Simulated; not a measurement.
# Si4Nb4Ir4, PBE: a self-consistent calculation at fixed positions

Program: an electronic-structure code (development build), plane waves with its own PAW datasets. The cell is strained, with displaced atoms. It was generated, and needn't be a real material.

## Input

Lengths are in Å, energies in eV and positions fractional. Keys for the starting density, mixing and convergence are left out.

```yaml
crystal:
  lattice:
    - [6.475905, 0.016458, 0.239702]
    - [0.009739, 3.69203, 0.078284]
    - [0.272009, 0.150119, 6.949204]
  atoms:
    - { symbol: Si, position: [0.726567, 0.253554, 0.370611] }
    - { symbol: Si, position: [0.779743, 0.75594, 0.865517] }
    - { symbol: Si, position: [0.22355, 0.256008, 0.140532] }
    - { symbol: Si, position: [0.26344, 0.731494, 0.630421] }
    - { symbol: Nb, position: [0.97758, 0.229879, 0.6503] }
    - { symbol: Nb, position: [0.526915, 0.755759, 0.168879] }
    - { symbol: Nb, position: [0.470858, 0.276653, 0.824543] }
    - { symbol: Nb, position: [0.010303, 0.752138, 0.326945] }
    - { symbol: Ir, position: [0.360149, 0.264668, 0.4426] }
    - { symbol: Ir, position: [0.145833, 0.744719, 0.945732] }
    - { symbol: Ir, position: [0.847193, 0.271897, 0.076081] }
    - { symbol: Ir, position: [0.646002, 0.762592, 0.566137] }
kpoints:
  mp_grid: { grid: [3, 5, 3], shift: [0.5, 0.5, 0.5] }
magnetization:
  spin_polarized: false
scf:
  occupations: { method: fermi_dirac }
  lower_state_search: "off"
hamiltonian:
  pseudopotentials: { kind: paw }
  xc: pbe
basis:
  ecutwfc: 420
```

## Result

- Free energy: -68500.9122 eV per cell, -5708.4094 eV per atom (its zero depends on the PAW datasets)
- Energy extrapolated to zero smearing: -68500.8398 eV per cell
- Valence electrons: 136
- k-points at the start of the run: 23
- Spin: not polarised

Electrons near each atom are the smooth valence density's integral over a sphere (radii in Å: Si 1.40, Nb 1.40, Ir 1.40). The spheres may overlap, only waves up to 11 Å⁻¹ are summed, and the values aren't ionic charges.

| Atom | Electrons |
|---|---|
| Si 1 | 4.97 |
| Si 2 | 4.40 |
| Si 3 | 4.47 |
| Si 4 | 4.63 |
| Nb 5 | 11.59 |
| Nb 6 | 11.53 |
| Nb 7 | 11.52 |
| Nb 8 | 11.66 |
| Ir 9 | 16.63 |
| Ir 10 | 16.56 |
| Ir 11 | 16.64 |
| Ir 12 | 16.63 |

Long-wave Fourier components of the smooth valence density, as the integral over the cell of the density times exp(-iG·r), in electrons:

| h k l | d, Å | Re | Im |
|---|---|---|---|
| 0 0 1 | 6.930 | -1.80 | -1.85 |
| 1 0 0 | 6.462 | -0.36 | 1.42 |
| 1 0 1 | 4.916 | 14.0 | -2.79 |
| 1 0 -1 | 4.556 | 9.81 | 1.09 |
| 0 1 0 | 3.689 | -2.36 | 0.28 |
| 0 0 2 | 3.465 | 15.1 | -4.36 |
| 0 1 1 | 3.316 | 2.33 | 2.76 |
| 2 0 0 | 3.231 | 11.7 | 1.09 |
| 1 1 0 | 3.208 | 0.52 | 2.01 |
| 0 1 -1 | 3.201 | -7.07 | 1.51 |
| 1 -1 0 | 3.200 | 1.57 | 0.30 |
| 1 0 2 | 3.155 | 22.7 | -2.95 |
| 2 0 1 | 3.017 | 5.29 | -2.05 |
| 1 1 1 | 2.998 | 21.7 | -0.78 |

This state isn't known to be the ground state.
